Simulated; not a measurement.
# Nd2Fe2Si4, PBE: a self-consistent calculation at fixed positions

Program: an electronic-structure code (development build), plane waves with its own PAW datasets. The cell matches entry 1008443 of the Crystallography Open Database, at 1.041 times its volume per atom.

## Input

Lengths are in Å, energies in eV and positions fractional. Keys for the starting density, mixing and convergence are left out.

```yaml
crystal:
  lattice:
    - [2.06331775, 8.5613499, 0.0]
    - [2.06331775, -8.5613499, 0.0]
    - [0.0, 0.0, -4.04961579]
  atoms:
    - { symbol: Nd, position: [0.1035, 0.8965, 0.75], spin: 3.0 }
    - { symbol: Nd, position: [0.8965, 0.1035, 0.25], spin: 3.0 }
    - { symbol: Fe, position: [0.7503, 0.2497, 0.75], spin: 4.0 }
    - { symbol: Fe, position: [0.2497, 0.7503, 0.25], spin: 4.0 }
    - { symbol: Si, position: [0.461, 0.539, 0.75] }
    - { symbol: Si, position: [0.539, 0.461, 0.25] }
    - { symbol: Si, position: [0.319, 0.681, 0.75] }
    - { symbol: Si, position: [0.681, 0.319, 0.25] }
kpoints:
  mp_grid: { grid: [5, 5, 5], shift: [0.0, 0.0, 0.5] }
magnetization:
  spin_polarized: true
scf:
  occupations: { method: fermi_dirac }
hamiltonian:
  pseudopotentials: { kind: paw }
  xc: pbe
basis:
  ecutwfc: 420
```

## Result

- Free energy: -26171.1449 eV per cell, -3271.3931 eV per atom (its zero depends on the PAW datasets)
- Energy extrapolated to zero smearing: -26170.9676 eV per cell
- Valence electrons: 76
- k-points at the start of the run: 27
- Spin: collinear
- Total spin moment of the cell: about 5.1 μB

Electrons near each atom are the smooth valence density's integral over a sphere (radii in Å: Nd 1.40, Fe 1.40, Si 1.40). The spheres may overlap, only waves up to 11 Å⁻¹ are summed, and the values aren't ionic charges. The spin moments are the program's own, from other spheres that don't overlap.

| Atom | Electrons | Spin moment, μB |
|---|---|---|
| Nd 1 | 11.58 | 3.17 |
| Nd 2 | 11.58 | 3.17 |
| Fe 3 | 15.89 | -0.81 |
| Fe 4 | 15.89 | -0.81 |
| Si 5 | 3.50 | -0.01 |
| Si 6 | 3.50 | -0.01 |
| Si 7 | 3.70 | 0.03 |
| Si 8 | 3.70 | 0.03 |

Long-wave Fourier components of the smooth valence density, as its integral over the cell times exp(-iG·r), in electrons:

| h k l | d, Å | Re | Im |
|---|---|---|---|
| 1 -1 0 | 8.561 | -22.3 | 0.00 |
| 2 -2 0 | 4.281 | 12.7 | 0.00 |
| 0 1 0 | 4.012 | 8.70 | 0.00 |
| 1 0 0 | 4.012 | 8.70 | 0.00 |
| 1 -1 1 | 3.661 | 11.4 | 0.00 |
| 1 -1 -1 | 3.661 | -11.4 | 0.00 |
| 1 -2 0 | 3.344 | -4.97 | 0.00 |
| 2 -1 0 | 3.344 | -4.97 | 0.00 |
| 2 -2 1 | 2.942 | 7.00 | 0.00 |
| 2 -2 -1 | 2.942 | -7.00 | 0.00 |
| 3 -3 0 | 2.854 | -29.3 | 0.00 |
| 0 1 1 | 2.850 | 12.7 | 0.00 |
| 0 1 -1 | 2.850 | -12.7 | 0.00 |
| 1 0 1 | 2.850 | -12.7 | 0.00 |

This state isn't known to be the ground state. An open f shell has many self-consistent states, and a run often ends in a higher one.
